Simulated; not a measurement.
# Li6Ag4Ge6, PBE: a self-consistent calculation at fixed positions

Program: an electronic-structure code (development build), plane waves with its own PAW datasets. The cell is a known structure type with other elements put in, at an estimated volume, with no exact symmetry. It was generated, and needn't be a real material.

## Input

Lengths are in Å, energies in eV and positions fractional. Keys for the starting density, mixing and convergence are left out.

```yaml
crystal:
  lattice:
    - [6.18742002, 0.17365855, 0.00441768]
    - [0.17365855, 6.2189057, 0.05298393]
    - [0.00444896, 0.05336224, 6.1490107]
  atoms:
    - { symbol: Li, position: [0.752024, 0.246156, 0.265916] }
    - { symbol: Li, position: [0.25368, 0.752073, 0.70714] }
    - { symbol: Ag, position: [0.016174, 0.998455, 0.012272] }
    - { symbol: Ag, position: [0.492239, 0.989183, 0.523605] }
    - { symbol: Ag, position: [0.481266, 0.507058, 0.00973] }
    - { symbol: Ag, position: [0.97004, 0.494592, 0.486574] }
    - { symbol: Ge, position: [0.248068, 0.248079, 0.26417] }
    - { symbol: Ge, position: [0.234723, 0.222252, 0.757194] }
    - { symbol: Ge, position: [0.748143, 0.764345, 0.753126] }
    - { symbol: Ge, position: [0.742856, 0.754358, 0.239539] }
    - { symbol: Li, position: [0.99414, 0.999752, 0.53119] }
    - { symbol: Li, position: [0.466478, 0.004426, 0.010308] }
    - { symbol: Li, position: [0.506709, 0.456538, 0.489967] }
    - { symbol: Li, position: [0.98561, 0.505196, 0.010554] }
    - { symbol: Ge, position: [0.260956, 0.749961, 0.295185] }
    - { symbol: Ge, position: [0.794898, 0.224802, 0.743956] }
kpoints:
  mp_grid: { grid: [3, 3, 3], shift: [0.5, 0.0, 0.0] }
magnetization:
  spin_polarized: false
scf:
  occupations: { method: fermi_dirac, width: 0.1032 }
hamiltonian:
  pseudopotentials: { kind: paw }
  xc: pbe
basis:
  ecutwfc: 420
```

## Result

- Free energy: -57361.1645 eV per cell, -3585.0728 eV per atom (its zero depends on the PAW datasets)
- Energy extrapolated to zero smearing: -57361.1175 eV per cell
- Valence electrons: 178
- k-points at the start of the run: 14
- Spin: not polarised

Electrons near each atom are the smooth valence density's integral over a sphere (radii in Å: Li 1.40, Ag 1.40, Ge 1.40). The spheres may overlap, only waves up to 11 Å⁻¹ are summed, and the values aren't ionic charges.

| Atom | Electrons |
|---|---|
| Li 1 | 2.87 |
| Li 2 | 2.98 |
| Ag 3 | 18.34 |
| Ag 4 | 18.41 |
| Ag 5 | 18.14 |
| Ag 6 | 18.34 |
| Ge 7 | 13.00 |
| Ge 8 | 13.05 |
| Ge 9 | 12.97 |
| Ge 10 | 12.97 |
| Li 11 | 3.19 |
| Li 12 | 3.00 |
| Li 13 | 2.91 |
| Li 14 | 2.90 |
| Ge 15 | 13.03 |
| Ge 16 | 13.06 |

Long-wave Fourier components of the smooth valence density, as its integral over the cell times exp(-iG·r), in electrons:

| h k l | d, Å | Re | Im |
|---|---|---|---|
| 0 1 0 | 6.211 | 5.97 | 1.12 |
| 1 0 0 | 6.180 | 3.05 | -1.90 |
| 0 0 1 | 6.148 | -4.20 | -0.77 |
| 1 1 0 | 4.509 | -17.9 | -10.5 |
| 0 1 1 | 4.407 | 17.8 | 7.58 |
| 1 0 1 | 4.360 | -17.3 | 0.67 |
| 1 0 -1 | 4.357 | 17.8 | -3.29 |
| 0 1 -1 | 4.332 | -17.5 | -9.02 |
| 1 -1 0 | 4.263 | 19.1 | 4.10 |
| 1 1 1 | 3.659 | 45.7 | 1.97 |
| 1 1 -1 | 3.614 | 41.0 | 5.26 |
| 1 -1 -1 | 3.522 | 55.3 | 3.68 |
| 1 -1 1 | 3.485 | 48.0 | 0.36 |
| 0 2 0 | 3.105 | -2.95 | -1.90 |

This state isn't known to be the ground state.
